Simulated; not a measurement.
# H8N4Na4, LDA: a self-consistent calculation at fixed positions

Program: an electronic-structure code (development build), plane waves with its own PAW datasets. The cell is a slab in vacuum. It was generated, and needn't be a real material.

## Input

Lengths are in Å, energies in eV and positions fractional. Keys for the starting density, mixing and convergence are left out.

```yaml
crystal:
  lattice:
    - [6.002463, 0.0, 0.0]
    - [2.883063, 6.230174, 0.0]
    - [0.0, 0.0, 22.55672645]
  atoms:
    - { symbol: H, position: [0.164408, 0.303298, 0.57472552] }
    - { symbol: H, position: [0.954649, 0.517839, 0.57010046] }
    - { symbol: H, position: [0.631873, 0.156326, 0.41148245] }
    - { symbol: H, position: [0.615931, 0.040005, 0.45343138] }
    - { symbol: H, position: [0.534676, 0.071915, 0.59642841] }
    - { symbol: H, position: [0.719305, 0.872266, 0.6082309] }
    - { symbol: H, position: [0.3566, 0.720092, 0.54073836] }
    - { symbol: H, position: [0.378296, 0.860463, 0.4972745] }
    - { symbol: "N", position: [0.993109, 0.372414, 0.56595432] }
    - { symbol: "N", position: [0.672587, 0.120448, 0.45278684] }
    - { symbol: "N", position: [0.022874, 0.507472, 0.39176911] }
    - { symbol: "N", position: [0.328005, 0.759313, 0.50272837] }
    - { symbol: Na, position: [0.733667, 0.458879, 0.47106986] }
    - { symbol: Na, position: [0.935978, 0.024619, 0.53009232] }
    - { symbol: Na, position: [0.275224, 0.411432, 0.48136316] }
    - { symbol: Na, position: [0.060288, 0.8567, 0.41405416] }
kpoints:
  mp_grid: { grid: [4, 3, 1], shift: [0.5, 0.0, 0.0] }
magnetization:
  spin_polarized: false
scf:
  occupations: { method: fermi_dirac }
hamiltonian:
  pseudopotentials: { kind: paw }
  xc: lda
basis:
  ecutwfc: 420
```

## Result

- Free energy: -7478.1977 eV per cell, -467.3874 eV per atom (its zero depends on the PAW datasets)
- Energy extrapolated to zero smearing: -7478.0138 eV per cell
- Valence electrons: 64
- k-points at the start of the run: 6
- Spin: not polarised

Electrons near each atom are the smooth valence density's integral over a sphere (radii in Å: H 0.66, N 1.02, Na 1.40). The spheres may overlap, only waves up to 11 Å⁻¹ are summed, and the values aren't ionic charges.

| Atom | Electrons |
|---|---|
| H 1 | 1.09 |
| H 2 | 1.14 |
| H 3 | 1.06 |
| H 4 | 1.63 |
| H 5 | 0.45 |
| H 6 | 0.45 |
| H 7 | 1.23 |
| H 8 | 1.28 |
| N 9 | 5.29 |
| N 10 | 5.56 |
| N 11 | 4.26 |
| N 12 | 5.50 |
| Na 13 | 8.30 |
| Na 14 | 8.38 |
| Na 15 | 8.35 |
| Na 16 | 8.29 |

Long-wave Fourier components of the smooth valence density, as its integral over the cell times exp(-iG·r), in electrons:

| h k l | d, Å | Re | Im |
|---|---|---|---|
| 0 0 1 | 22.557 | -59.3 | -6.60 |
| 0 0 2 | 11.278 | 46.8 | 11.0 |
| 0 0 3 | 7.519 | -30.8 | -11.9 |
| 0 1 0 | 6.230 | -4.30 | -3.05 |
| 0 1 1 | 6.005 | 6.61 | 4.98 |
| 0 1 -1 | 6.005 | 1.30 | 1.66 |
| 0 0 4 | 5.639 | 15.8 | 9.75 |
| 0 1 2 | 5.453 | -7.46 | -6.62 |
| 0 1 -2 | 5.453 | 1.05 | -1.30 |
| 1 0 0 | 5.447 | 15.6 | 0.39 |
| 1 1 0 | 5.367 | 9.49 | 6.04 |
| 1 0 1 | 5.295 | -13.8 | -2.53 |
| 1 0 -1 | 5.295 | -12.6 | 1.84 |
| 1 1 1 | 5.221 | -5.16 | -7.26 |

This state isn't known to be the ground state.
